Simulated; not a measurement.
# Mn2W2O8, PBE +U: a self-consistent calculation at fixed positions

Program: an electronic-structure code (development build), plane waves with its own PAW datasets. The cell is strained, with displaced atoms. It was generated, and needn't be a real material.

## Input

Lengths are in Å, energies in eV and positions fractional. Keys for the starting density, mixing and convergence are left out.

```yaml
crystal:
  lattice:
    - [4.960381, -0.051821, 0.076735]
    - [-0.061803, 5.749369, -0.009799]
    - [-0.022718, -0.007427, 4.986821]
  atoms:
    - { symbol: Mn, position: [0.491637, 0.672185, 0.248745] }
    - { symbol: Mn, position: [0.504202, 0.329225, 0.751924] }
    - { symbol: W, position: [0.011533, 0.18607, 0.256647] }
    - { symbol: W, position: [0.020727, 0.815466, 0.761503] }
    - { symbol: O, position: [0.196683, 0.103721, 0.964192] }
    - { symbol: O, position: [0.796274, 0.112597, 0.570376] }
    - { symbol: O, position: [0.774542, 0.894366, 0.056316] }
    - { symbol: O, position: [0.200357, 0.919473, 0.45163] }
    - { symbol: O, position: [0.225869, 0.378251, 0.413332] }
    - { symbol: O, position: [0.762855, 0.374048, 0.101881] }
    - { symbol: O, position: [0.739747, 0.624047, 0.606756] }
    - { symbol: O, position: [0.244443, 0.628171, 0.899912] }
kpoints:
  mp_grid: { grid: [4, 3, 4], shift: [0.0, 0.5, 0.5] }
magnetization:
  spin_polarized: true
scf:
  occupations: { method: gaussian, width: 0.2735 }
hamiltonian:
  pseudopotentials: { kind: paw }
  xc: pbe
  hubbard:
    projectors: all-electron-ortho-atomic
    sites: [{ species: Mn, l: d, u_eff: 4.58 }]
total_charge: 2
basis:
  ecutwfc: 420
```

## Result

- Free energy: -33125.8827 eV per cell, -2760.4902 eV per atom (its zero depends on the PAW datasets)
- Energy extrapolated to zero smearing: -33125.8002 eV per cell
- Valence electrons: 104
- k-points at the start of the run: 24
- Spin: collinear
- Total spin moment of the cell: about 8.0 μB

Electrons near each atom are the smooth valence density's integral over a sphere (radii in Å: Mn 1.40, W 1.40, O 0.95). The spheres may overlap, only waves up to 11 Å⁻¹ are summed, and the values aren't ionic charges. The spin moments are the program's own, from other spheres that don't overlap.

| Atom | Electrons | Spin moment, μB |
|---|---|---|
| Mn 1 | 13.75 | 4.02 |
| Mn 2 | 13.78 | 4.03 |
| W 3 | 13.86 | 0.04 |
| W 4 | 13.34 | 0.05 |
| O 5 | 5.80 | -0.06 |
| O 6 | 5.63 | -0.30 |
| O 7 | 5.62 | -0.25 |
| O 8 | 5.74 | -0.09 |
| O 9 | 5.81 | -0.08 |
| O 10 | 5.65 | -0.19 |
| O 11 | 5.59 | -0.25 |
| O 12 | 5.80 | -0.06 |

Long-wave Fourier components of the smooth valence density, as its integral over the cell times exp(-iG·r), in electrons:

| h k l | d, Å | Re | Im |
|---|---|---|---|
| 0 1 0 | 5.748 | -1.37 | -0.77 |
| 0 0 1 | 4.987 | 0.71 | 0.49 |
| 1 0 0 | 4.960 | 2.51 | -2.01 |
| 1 -1 0 | 3.795 | 20.3 | 0.79 |
| 0 1 -1 | 3.772 | 0.53 | 2.15 |
| 0 1 1 | 3.761 | -0.07 | 1.24 |
| 1 1 0 | 3.716 | 22.0 | -2.75 |
| 1 0 1 | 3.536 | -1.18 | -0.09 |
| 1 0 -1 | 3.498 | 0.52 | 1.02 |
| 1 -1 1 | 3.035 | 29.4 | -1.53 |
| 1 -1 -1 | 3.005 | -31.2 | 0.43 |
| 1 1 1 | 2.989 | -29.7 | 3.58 |
| 1 1 -1 | 2.971 | 30.6 | -1.20 |
| 0 2 0 | 2.874 | -15.2 | -0.38 |

This state isn't known to be the ground state.
